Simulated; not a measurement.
# Gd2S4, PBE: a self-consistent calculation at fixed positions

Program: an electronic-structure code (development build), plane waves with its own PAW datasets. The cell matches entry 4343635 of the Crystallography Open Database, at 1.006 times its volume per atom.

## Input

Lengths are in Å, energies in eV and positions fractional. Keys for the starting density, mixing and convergence are left out.

```yaml
crystal:
  lattice:
    - [0.0, 3.948191, 3.948191]
    - [3.948191, 0.0, 3.948191]
    - [3.948191, 3.948191, 0.0]
  atoms:
    - { symbol: Gd, position: [0.0, 0.0, 0.0] }
    - { symbol: Gd, position: [0.25, 0.25, 0.25] }
    - { symbol: S, position: [0.625, 0.625, 0.625] }
    - { symbol: S, position: [0.125, 0.625, 0.625] }
    - { symbol: S, position: [0.625, 0.625, 0.125] }
    - { symbol: S, position: [0.625, 0.125, 0.625] }
kpoints:
  mp_grid: { grid: [4, 4, 4], shift: [0.0, 0.0, 0.0] }
magnetization:
  spin_polarized: false
scf:
  occupations: { method: fermi_dirac }
  lower_state_search: "off"
hamiltonian:
  pseudopotentials: { kind: paw }
  xc: pbe
basis:
  ecutwfc: 420
```

## Result

- Free energy: -22261.2396 eV per cell, -3710.2066 eV per atom (its zero depends on the PAW datasets)
- Energy extrapolated to zero smearing: -22260.4058 eV per cell
- Valence electrons: 60
- k-points at the start of the run: 8
- Spin: not polarised

Electrons near each atom are the smooth valence density's integral over a sphere (radii in Å: Gd 1.40, S 1.32). The spheres may overlap, only waves up to 11 Å⁻¹ are summed, and the values aren't ionic charges.

| Atom | Electrons |
|---|---|
| Gd 1 | 15.82 |
| Gd 2 | 15.82 |
| S 3 | 5.16 |
| S 4 | 5.16 |
| S 5 | 5.16 |
| S 6 | 5.16 |

Long-wave Fourier components of the smooth valence density, as its integral over the cell times exp(-iG·r), in electrons:

| h k l | d, Å | Re | Im |
|---|---|---|---|
| 0 0 1 | 4.559 | 7.78 | -7.78 |
| 0 1 0 | 4.559 | 7.78 | -7.78 |
| 1 0 0 | 4.559 | 7.78 | -7.78 |
| 1 1 1 | 4.559 | 7.78 | 7.78 |
| 0 1 -1 | 2.792 | 19.7 | 0.00 |
| 1 0 -1 | 2.792 | 19.7 | 0.00 |
| 1 1 2 | 2.792 | 19.7 | 0.00 |
| 1 2 1 | 2.792 | 19.7 | 0.00 |
| 1 -1 0 | 2.792 | 19.7 | 0.00 |
| 2 1 1 | 2.792 | 19.7 | 0.00 |
| 0 1 2 | 2.381 | 10.7 | 10.7 |
| 0 2 1 | 2.381 | 10.7 | 10.7 |
| 1 0 2 | 2.381 | 10.7 | 10.7 |
| 1 1 -1 | 2.381 | 10.7 | -10.7 |

This state isn't known to be the ground state.
